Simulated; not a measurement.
# P8Cd4, r2SCAN with spin-orbit coupling: a self-consistent calculation at fixed positions

Program: an electronic-structure code (development build), plane waves with its own PAW datasets. The cell is strained, with displaced atoms. It was generated, and needn't be a real material.

## Input

Lengths are in Å, energies in eV and positions fractional. Keys for the starting density, mixing and convergence are left out.

```yaml
crystal:
  lattice:
    - [9.875869, 0.201247, 0.292158]
    - [0.109933, 5.341637, -0.011594]
    - [0.152601, -0.011086, 5.028396]
  atoms:
    - { symbol: P, position: [0.995635, 0.267175, 0.934968] }
    - { symbol: P, position: [0.020369, 0.722069, 0.431918] }
    - { symbol: P, position: [0.502303, 0.791482, 0.385416] }
    - { symbol: P, position: [0.494377, 0.209531, 0.906129] }
    - { symbol: P, position: [0.115073, 0.45704, 0.587743] }
    - { symbol: P, position: [0.880464, 0.534753, 0.089423] }
    - { symbol: P, position: [0.386286, 0.935088, 0.066193] }
    - { symbol: P, position: [0.603556, 0.036946, 0.582649] }
    - { symbol: Cd, position: [0.144888, 0.082471, 0.245716] }
    - { symbol: Cd, position: [0.835152, 0.928289, 0.737163] }
    - { symbol: Cd, position: [0.335718, 0.61387, 0.776087] }
    - { symbol: Cd, position: [0.656679, 0.399071, 0.249355] }
kpoints:
  mp_grid: { grid: [2, 4, 4], shift: [0.5, 0.0, 0.0] }
magnetization:
  noncollinear: true
  spin_orbit: true
scf:
  occupations: { method: fermi_dirac, width: 0.0164 }
hamiltonian:
  pseudopotentials: { kind: paw_fr }
  xc: r2scan
basis:
  ecutwfc: 500
```

## Result

- Free energy: -39111.1929 eV per cell, -3259.2661 eV per atom (its zero depends on the PAW datasets)
- Energy extrapolated to zero smearing: -39111.1929 eV per cell
- Valence electrons: 120
- k-points at the start of the run: 16
- Spin: spinor wavefunctions, with every site's spin moment under 0.01 μB

Electrons near each atom are the smooth valence density's integral over a sphere (radii in Å: P 1.39, Cd 1.40). The spheres may overlap, only waves up to 11 Å⁻¹ are summed, and the values aren't ionic charges.

| Atom | Electrons |
|---|---|
| P 1 | 5.09 |
| P 2 | 5.09 |
| P 3 | 5.06 |
| P 4 | 5.09 |
| P 5 | 5.10 |
| P 6 | 4.94 |
| P 7 | 5.18 |
| P 8 | 5.17 |
| Cd 9 | 18.93 |
| Cd 10 | 18.78 |
| Cd 11 | 18.87 |
| Cd 12 | 18.84 |

Long-wave Fourier components of the smooth valence density, as the integral over the cell of the density times exp(-iG·r), in electrons:

| h k l | d, Å | Re | Im |
|---|---|---|---|
| 1 0 0 | 9.856 | 0.73 | 0.18 |
| 0 1 0 | 5.338 | 4.20 | 0.47 |
| 0 0 1 | 5.022 | 2.34 | -0.44 |
| 2 0 0 | 4.928 | -11.2 | -2.66 |
| 1 1 0 | 4.777 | 23.7 | -1.08 |
| 1 -1 0 | 4.615 | 12.9 | 3.03 |
| 1 0 1 | 4.587 | -1.18 | -4.31 |
| 1 0 -1 | 4.370 | -2.92 | -2.38 |
| 2 1 0 | 3.698 | -30.4 | -2.29 |
| 0 1 -1 | 3.669 | 24.0 | -6.82 |
| 0 1 1 | 3.646 | -28.9 | -3.42 |
| 2 0 1 | 3.628 | -51.2 | 5.50 |
| 2 -1 0 | 3.549 | 32.5 | 2.96 |
| 1 1 1 | 3.502 | -40.2 | -8.31 |

This state isn't known to be the ground state.
